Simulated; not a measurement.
# Ge2Zr2I2, PBE: a self-consistent calculation at fixed positions

Program: an electronic-structure code (development build), plane waves with its own PAW datasets. The cell is a known structure type with other elements put in, at an estimated volume. It was generated, and needn't be a real material.

## Input

Lengths are in Å, energies in eV and positions fractional. Keys for the starting density, mixing and convergence are left out.

```yaml
crystal:
  lattice:
    - [4.020074, 0.0, 0.0]
    - [0.0, 4.020074, 0.0]
    - [0.0, 0.0, 8.90875]
  atoms:
    - { symbol: Ge, position: [0.0, 0.0, 0.0] }
    - { symbol: Ge, position: [0.5, 0.5, 0.0] }
    - { symbol: Zr, position: [0.0, 0.5, 0.277] }
    - { symbol: Zr, position: [0.5, 0.0, 0.723] }
    - { symbol: I, position: [0.0, 0.5, 0.622] }
    - { symbol: I, position: [0.5, 0.0, 0.378] }
kpoints:
  mp_grid: { grid: [5, 5, 2], shift: [0.5, 0.5, 0.5] }
magnetization:
  spin_polarized: false
scf:
  occupations: { method: fermi_dirac, width: 0.0107 }
  lower_state_search: "off"
hamiltonian:
  pseudopotentials: { kind: paw }
  xc: pbe
basis:
  ecutwfc: 420
```

## Result

- Free energy: -31984.4886 eV per cell, -5330.7481 eV per atom (its zero depends on the PAW datasets)
- Energy extrapolated to zero smearing: -31984.4857 eV per cell
- Valence electrons: 86
- k-points at the start of the run: 6
- Spin: not polarised

Electrons near each atom are the smooth valence density's integral over a sphere (radii in Å: Ge 1.40, Zr 1.40, I 1.40). The spheres may overlap, only waves up to 11 Å⁻¹ are summed, and the values aren't ionic charges.

| Atom | Electrons |
|---|---|
| Ge 1 | 12.67 |
| Ge 2 | 12.67 |
| Zr 3 | 9.98 |
| Zr 4 | 9.98 |
| I 5 | 15.21 |
| I 6 | 15.21 |

Long-wave Fourier components of the smooth valence density, as its integral over the cell times exp(-iG·r), in electrons:

| h k l | d, Å | Re | Im |
|---|---|---|---|
| 0 0 1 | 8.909 | 0.21 | 0.00 |
| 0 0 2 | 4.454 | 8.30 | 0.00 |
| 0 1 1 | 3.664 | 0.00 | -1.97 |
| 0 1 -1 | 3.664 | 0.00 | 1.97 |
| 1 0 1 | 3.664 | 0.00 | 1.97 |
| 1 0 -1 | 3.664 | 0.00 | -1.97 |
| 0 1 2 | 2.984 | 0.00 | 16.2 |
| 0 1 -2 | 2.984 | 0.00 | -16.2 |
| 1 0 2 | 2.984 | 0.00 | -16.2 |
| 1 0 -2 | 2.984 | 0.00 | 16.2 |
| 0 0 3 | 2.970 | 38.0 | 0.00 |
| 1 1 0 | 2.843 | -11.5 | 0.00 |
| 1 -1 0 | 2.843 | -11.5 | 0.00 |
| 1 1 1 | 2.708 | 33.2 | 0.00 |

This state isn't known to be the ground state.
